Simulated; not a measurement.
# MnNbF6, PBE +U: a self-consistent calculation at fixed positions

Program: an electronic-structure code (development build), plane waves with its own PAW datasets. The cell is strained, with displaced atoms. It was generated, and needn't be a real material.

## Input

Lengths are in Å, energies in eV and positions fractional. Keys for the starting density, mixing and convergence are left out.

```yaml
crystal:
  lattice:
    - [5.447858, 0.011278, -0.094042]
    - [-2.714162, 4.831491, 0.046742]
    - [-0.090331, -3.225037, 4.830057]
  atoms:
    - { symbol: Mn, position: [0.492018, 0.025844, 0.533927], spin: 4.5 }
    - { symbol: Nb, position: [0.037005, 0.99107, 0.967141], spin: 1.0 }
    - { symbol: F, position: [0.313519, 0.415144, 0.271782] }
    - { symbol: F, position: [0.764337, 0.109622, 0.261955] }
    - { symbol: F, position: [0.208687, 0.992168, 0.303028] }
    - { symbol: F, position: [0.670898, 0.568815, 0.759687] }
    - { symbol: F, position: [0.235677, 0.89436, 0.766576] }
    - { symbol: F, position: [0.839137, 0.089125, 0.774911] }
kpoints:
  mp_grid: { grid: [4, 5, 4], shift: [0.5, 0.5, 0.5] }
magnetization:
  spin_polarized: true
scf:
  occupations: { method: fermi_dirac }
hamiltonian:
  pseudopotentials: { kind: paw }
  xc: pbe
  hubbard:
    projectors: all-electron-ortho-atomic
    sites:
      - { species: Mn, l: d, u_eff: 2.36 }
      - { species: Nb, l: d, u_eff: 3.26 }
basis:
  ecutwfc: 420
```

## Result

- Free energy: -13301.0438 eV per cell, -1662.6305 eV per atom (its zero depends on the PAW datasets)
- Energy extrapolated to zero smearing: -13301.0438 eV per cell
- Valence electrons: 70
- k-points at the start of the run: 40
- Spin: collinear
- Total spin moment of the cell: about 4.0 μB

Electrons near each atom are the smooth valence density's integral over a sphere (radii in Å: Mn 1.40, Nb 1.40, F 0.96). The spheres may overlap, only waves up to 11 Å⁻¹ are summed, and the values aren't ionic charges. The spin moments are the program's own, from other spheres that don't overlap.

| Atom | Electrons | Spin moment, μB |
|---|---|---|
| Mn 1 | 14.08 | 3.94 |
| Nb 2 | 12.62 | -0.32 |
| F 3 | 6.79 | 0.00 |
| F 4 | 6.68 | 0.03 |
| F 5 | 6.77 | 0.04 |
| F 6 | 6.78 | -0.01 |
| F 7 | 6.92 | 0.01 |
| F 8 | 6.77 | 0.00 |

Long-wave Fourier components of the smooth valence density, as the integral over the cell of the density times exp(-iG·r), in electrons:

| h k l | d, Å | Re | Im |
|---|---|---|---|
| 0 0 1 | 4.828 | -4.40 | 4.60 |
| 0 1 -1 | 4.588 | 6.28 | -0.17 |
| 1 -1 0 | 4.543 | 1.33 | -4.97 |
| 1 0 0 | 4.477 | -2.73 | -3.54 |
| 1 0 -1 | 4.030 | 28.7 | 1.07 |
| 0 1 0 | 4.022 | 30.1 | -5.19 |
| 1 -1 1 | 3.911 | 24.6 | -0.32 |
| 1 -1 -1 | 2.919 | 9.23 | 3.03 |
| 0 1 -2 | 2.899 | 7.16 | -1.00 |
| 1 0 1 | 2.839 | 7.91 | 1.64 |
| 1 1 -1 | 2.780 | 4.83 | -5.06 |
| 1 -2 1 | 2.770 | 7.52 | -0.38 |
| 2 -1 0 | 2.723 | -1.55 | -0.15 |
| 1 0 -2 | 2.507 | -6.59 | -8.81 |

This state isn't known to be the ground state.
